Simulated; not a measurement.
# Ni2Cl4, r2SCAN: a self-consistent calculation at fixed positions

Program: an electronic-structure code (development build), plane waves with its own PAW datasets. The cell is a known structure type with other elements put in, at an estimated volume. It was generated, and needn't be a real material.

## Input

Lengths are in Å, energies in eV and positions fractional. Keys for the starting density, mixing and convergence are left out.

```yaml
crystal:
  lattice:
    - [5.64746438, 0.0, 0.0]
    - [0.0, 5.64746438, 0.0]
    - [0.0, 0.0, 3.71237018]
  atoms:
    - { symbol: Ni, position: [0.0, 0.0, 0.0], spin: 2.0 }
    - { symbol: Ni, position: [0.5, 0.5, 0.5], spin: -2.0 }
    - { symbol: Cl, position: [0.304, 0.304, 0.0] }
    - { symbol: Cl, position: [0.696, 0.696, 0.0] }
    - { symbol: Cl, position: [0.804, 0.196, 0.5] }
    - { symbol: Cl, position: [0.196, 0.804, 0.5] }
kpoints:
  mp_grid: { grid: [3, 3, 5], shift: [0.0, 0.0, 0.5] }
magnetization:
  spin_polarized: true
scf:
  occupations: { method: fermi_dirac, width: 0.0182 }
hamiltonian:
  pseudopotentials: { kind: paw }
  xc: r2scan
basis:
  ecutwfc: 500
```

## Result

- Free energy: -16030.5970 eV per cell, -2671.7662 eV per atom (its zero depends on the PAW datasets)
- Energy extrapolated to zero smearing: -16030.5970 eV per cell
- Valence electrons: 64
- k-points at the start of the run: 12
- Spin: collinear
- Total spin moment of the cell: about 0.0 μB

Electrons near each atom are the smooth valence density's integral over a sphere (radii in Å: Ni 1.38, Cl 1.28). The spheres may overlap, only waves up to 11 Å⁻¹ are summed, and the values aren't ionic charges. The spin moments are the program's own, from other spheres that don't overlap.

| Atom | Electrons | Spin moment, μB |
|---|---|---|
| Ni 1 | 17.14 | 1.59 |
| Ni 2 | 17.14 | -1.59 |
| Cl 3 | 6.27 | -0.05 |
| Cl 4 | 6.27 | -0.05 |
| Cl 5 | 6.27 | 0.05 |
| Cl 6 | 6.27 | 0.05 |

Long-wave Fourier components of the smooth valence density, as its integral over the cell times exp(-iG·r), in electrons:

| h k l | d, Å | Re | Im |
|---|---|---|---|
| 1 1 0 | 3.993 | 31.8 | 0.00 |
| 1 -1 0 | 3.993 | 31.8 | 0.00 |
| 0 1 1 | 3.102 | 22.4 | 0.00 |
| 0 1 -1 | 3.102 | 22.4 | 0.00 |
| 1 0 1 | 3.102 | 22.4 | 0.00 |
| 1 0 -1 | 3.102 | 22.4 | 0.00 |
| 0 2 0 | 2.824 | 16.3 | 0.00 |
| 2 0 0 | 2.824 | 16.3 | 0.00 |
| 1 1 1 | 2.719 | -10.7 | 0.00 |
| 1 1 -1 | 2.719 | -10.7 | 0.00 |
| 1 -1 1 | 2.719 | 10.7 | 0.00 |
| 1 -1 -1 | 2.719 | 10.7 | 0.00 |
| 1 2 0 | 2.526 | 6.22 | 0.00 |
| 1 -2 0 | 2.526 | -6.22 | 0.00 |

This state isn't known to be the ground state.
